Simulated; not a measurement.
# Eu4Pd2Si6, a composed functional: a self-consistent calculation at fixed positions

Program: an electronic-structure code (development build), plane waves with its own PAW datasets. The cell is strained, with displaced atoms. It was generated, and needn't be a real material.

## Input

Lengths are in Å, energies in eV and positions fractional. Keys for the starting density, mixing and convergence are left out.

```yaml
crystal:
  lattice:
    - [4.036024, 7.152452, 0.071593]
    - [-4.146464, 7.216214, -0.002578]
    - [0.038864, 0.020878, 4.327758]
  atoms:
    - { symbol: Eu, position: [0.516518, 0.474135, 0.985385] }
    - { symbol: Eu, position: [0.484591, 0.995556, 0.997719] }
    - { symbol: Eu, position: [0.998645, 0.489782, 0.987083] }
    - { symbol: Pd, position: [0.323891, 0.3352, 0.471618] }
    - { symbol: Pd, position: [0.664827, 0.672722, 0.513708] }
    - { symbol: Si, position: [0.169663, 0.15874, 0.498194] }
    - { symbol: Si, position: [0.836094, 0.324939, 0.535392] }
    - { symbol: Si, position: [0.678271, 0.167382, 0.481232] }
    - { symbol: Si, position: [0.816586, 0.850435, 0.511041] }
    - { symbol: Si, position: [0.181563, 0.664674, 0.50203] }
    - { symbol: Si, position: [0.324215, 0.837232, 0.519548] }
    - { symbol: Eu, position: [0.001277, 0.980498, 0.033783] }
kpoints:
  mp_grid: { grid: [3, 3, 4], shift: [0.0, 0.5, 0.5] }
magnetization:
  spin_polarized: false
scf:
  occupations: { method: fermi_dirac, width: 0.0541 }
  lower_state_search: "off"
hamiltonian:
  pseudopotentials: { kind: paw }
  xc: { exchange: rpw86, correlation: pbe }
basis:
  ecutwfc: 420
```

## Result

- Free energy: -53220.0315 eV per cell, -4435.0026 eV per atom (its zero depends on the PAW datasets)
- Energy extrapolated to zero smearing: -53219.7432 eV per cell
- Valence electrons: 128
- k-points at the start of the run: 18
- Spin: not polarised

Electrons near each atom are the smooth valence density's integral over a sphere (radii in Å: Eu 1.40, Pd 1.40, Si 1.40). The spheres may overlap, only waves up to 11 Å⁻¹ are summed, and the values aren't ionic charges.

| Atom | Electrons |
|---|---|
| Eu 1 | 14.73 |
| Eu 2 | 14.72 |
| Eu 3 | 14.70 |
| Pd 4 | 17.51 |
| Pd 5 | 17.50 |
| Si 6 | 3.64 |
| Si 7 | 3.60 |
| Si 8 | 3.63 |
| Si 9 | 3.54 |
| Si 10 | 3.55 |
| Si 11 | 3.66 |
| Eu 12 | 14.76 |

Long-wave Fourier components of the smooth valence density, as its integral over the cell times exp(-iG·r), in electrons:

| h k l | d, Å | Re | Im |
|---|---|---|---|
| 1 1 0 | 7.183 | -13.6 | -0.75 |
| 0 1 0 | 7.157 | -12.2 | -0.99 |
| 1 0 0 | 7.062 | -12.7 | -0.47 |
| 0 0 1 | 4.327 | 7.49 | -0.95 |
| 1 2 0 | 4.161 | 24.1 | -0.56 |
| 2 1 0 | 4.105 | 23.7 | 4.39 |
| 1 -1 0 | 4.090 | 23.5 | -2.57 |
| 1 0 1 | 3.724 | 7.70 | -1.54 |
| 1 1 1 | 3.723 | 15.7 | -1.52 |
| 0 1 -1 | 3.721 | 13.6 | 2.41 |
| 1 1 -1 | 3.691 | 7.93 | 1.66 |
| 0 1 1 | 3.685 | 8.11 | -4.88 |
| 1 0 -1 | 3.656 | 14.3 | 2.40 |
| 2 2 0 | 3.592 | 27.6 | 8.06 |

A later search on this cell and these settings reached a state 2.1 meV per atom lower, so the state above isn't the ground state.
